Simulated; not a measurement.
# Mg4In4, PBE: a self-consistent calculation at fixed positions

Program: an electronic-structure code (development build), plane waves with its own PAW datasets. The cell is strained, with displaced atoms. It was generated, and needn't be a real material.

## Input

Lengths are in Å, energies in eV and positions fractional. Keys for the starting density, mixing and convergence are left out.

```yaml
crystal:
  lattice:
    - [4.612478, -0.017116, 0.016108]
    - [-0.00167, 4.614845, 4.314198]
    - [0.032563, -4.519776, 4.215059]
  atoms:
    - { symbol: Mg, position: [0.97273, 0.486575, 0.979482] }
    - { symbol: Mg, position: [0.036513, 0.007534, 0.484982] }
    - { symbol: Mg, position: [0.438994, 0.220349, 0.29937] }
    - { symbol: Mg, position: [0.525797, 0.771492, 0.799025] }
    - { symbol: In, position: [0.116676, 0.999057, 0.968539] }
    - { symbol: In, position: [0.00243, 0.461935, 0.532018] }
    - { symbol: In, position: [0.507812, 0.686775, 0.264634] }
    - { symbol: In, position: [0.413555, 0.28023, 0.75363] }
kpoints:
  mp_grid: { grid: [4, 3, 3], shift: [0.5, 0.5, 0.0] }
magnetization:
  spin_polarized: false
scf:
  occupations: { method: fermi_dirac }
  lower_state_search: "off"
hamiltonian:
  pseudopotentials: { kind: paw }
  xc: pbe
basis:
  ecutwfc: 420
```

## Result

- Free energy: -30085.0674 eV per cell, -3760.6334 eV per atom (its zero depends on the PAW datasets)
- Energy extrapolated to zero smearing: -30085.0233 eV per cell
- Valence electrons: 92
- k-points at the start of the run: 18
- Spin: not polarised

Electrons near each atom are the smooth valence density's integral over a sphere (radii in Å: Mg 1.40, In 1.40). The spheres may overlap, only waves up to 11 Å⁻¹ are summed, and the values aren't ionic charges.

| Atom | Electrons |
|---|---|
| Mg 1 | 8.95 |
| Mg 2 | 8.93 |
| Mg 3 | 9.01 |
| Mg 4 | 8.95 |
| In 5 | 11.64 |
| In 6 | 11.60 |
| In 7 | 11.47 |
| In 8 | 11.69 |

Long-wave Fourier components of the smooth valence density, as the integral over the cell of the density times exp(-iG·r), in electrons:

| h k l | d, Å | Re | Im |
|---|---|---|---|
| 0 1 0 | 6.303 | -3.25 | -4.38 |
| 0 0 1 | 6.165 | -0.79 | 4.77 |
| 1 0 0 | 4.612 | -0.75 | -13.9 |
| 0 1 -1 | 4.566 | -0.84 | 6.31 |
| 0 1 1 | 4.264 | 6.42 | 5.61 |
| 1 1 0 | 3.722 | -8.60 | -12.9 |
| 1 -1 0 | 3.722 | 9.45 | -4.29 |
| 1 0 1 | 3.712 | 0.30 | 2.63 |
| 1 0 -1 | 3.675 | -3.57 | -5.62 |
| 1 -1 1 | 3.257 | -1.26 | -4.36 |
| 1 1 -1 | 3.233 | 1.07 | -0.70 |
| 0 2 0 | 3.151 | 2.65 | 0.83 |
| 1 1 1 | 3.142 | -1.26 | -12.0 |
| 1 -1 -1 | 3.120 | -1.51 | -1.51 |

This state isn't known to be the ground state.
